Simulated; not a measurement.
# Si2Au2Ce2, a composed functional: a self-consistent calculation at fixed positions

Program: an electronic-structure code (development build), plane waves with its own PAW datasets. The cell is a known structure type with other elements put in, at an estimated volume. It was generated, and needn't be a real material.

## Input

Lengths are in Å, energies in eV and positions fractional. Keys for the starting density, mixing and convergence are left out.

```yaml
crystal:
  lattice:
    - [2.19976631, 3.81010312, 0.0]
    - [-2.19976631, 3.81010312, 0.0]
    - [0.0, 0.0, 7.82787899]
  atoms:
    - { symbol: Si, position: [0.3333, 0.3334, 0.2289] }
    - { symbol: Si, position: [0.6666, 0.6667, 0.7289] }
    - { symbol: Au, position: [0.3333, 0.3334, 0.77] }
    - { symbol: Au, position: [0.6666, 0.6667, 0.27] }
    - { symbol: Ce, position: [0.0, 0.0, 0.0042] }
    - { symbol: Ce, position: [0.0, 0.0, 0.5042] }
kpoints:
  mp_grid: { grid: [5, 5, 3], shift: [0.0, 0.0, 0.0] }
magnetization:
  spin_polarized: false
scf:
  occupations: { method: fermi_dirac }
  lower_state_search: "off"
hamiltonian:
  pseudopotentials: { kind: paw }
  xc: { exchange: rpbe, correlation: lyp }
basis:
  ecutwfc: 420
```

## Result

- Free energy: -40740.2691 eV per cell, -6790.0449 eV per atom (its zero depends on the PAW datasets)
- Energy extrapolated to zero smearing: -40740.0147 eV per cell
- Valence electrons: 70
- k-points at the start of the run: 24
- Spin: not polarised

Electrons near each atom are the smooth valence density's integral over a sphere (radii in Å: Si 1.40, Au 1.40, Ce 1.40). The spheres may overlap, only waves up to 11 Å⁻¹ are summed, and the values aren't ionic charges.

| Atom | Electrons |
|---|---|
| Si 1 | 3.46 |
| Si 2 | 3.46 |
| Au 3 | 18.04 |
| Au 4 | 18.04 |
| Ce 5 | 9.34 |
| Ce 6 | 9.34 |

Long-wave Fourier components of the smooth valence density, as the integral over the cell of the density times exp(-iG·r), in electrons:

| h k l | d, Å | Re | Im |
|---|---|---|---|
| 0 0 2 | 3.914 | -17.9 | 5.27 |
| 0 1 0 | 3.810 | -3.11 | 0.01 |
| 1 0 0 | 3.810 | -3.11 | -0.01 |
| 1 1 0 | 3.810 | -3.10 | 0.00 |
| 0 1 1 | 3.426 | 19.7 | -3.25 |
| 0 1 -1 | 3.426 | -19.7 | -3.24 |
| 1 0 1 | 3.426 | 19.7 | -3.24 |
| 1 0 -1 | 3.426 | -19.7 | -3.25 |
| 1 1 1 | 3.426 | -19.7 | 3.25 |
| 1 1 -1 | 3.426 | 19.7 | 3.25 |
| 0 1 2 | 2.730 | 18.8 | -2.82 |
| 0 1 -2 | 2.730 | 18.8 | 2.81 |
| 1 0 2 | 2.730 | 18.8 | -2.81 |
| 1 0 -2 | 2.730 | 18.8 | 2.82 |

This state isn't known to be the ground state. Spin polarisation was switched off, and a magnetic state may lie much lower.
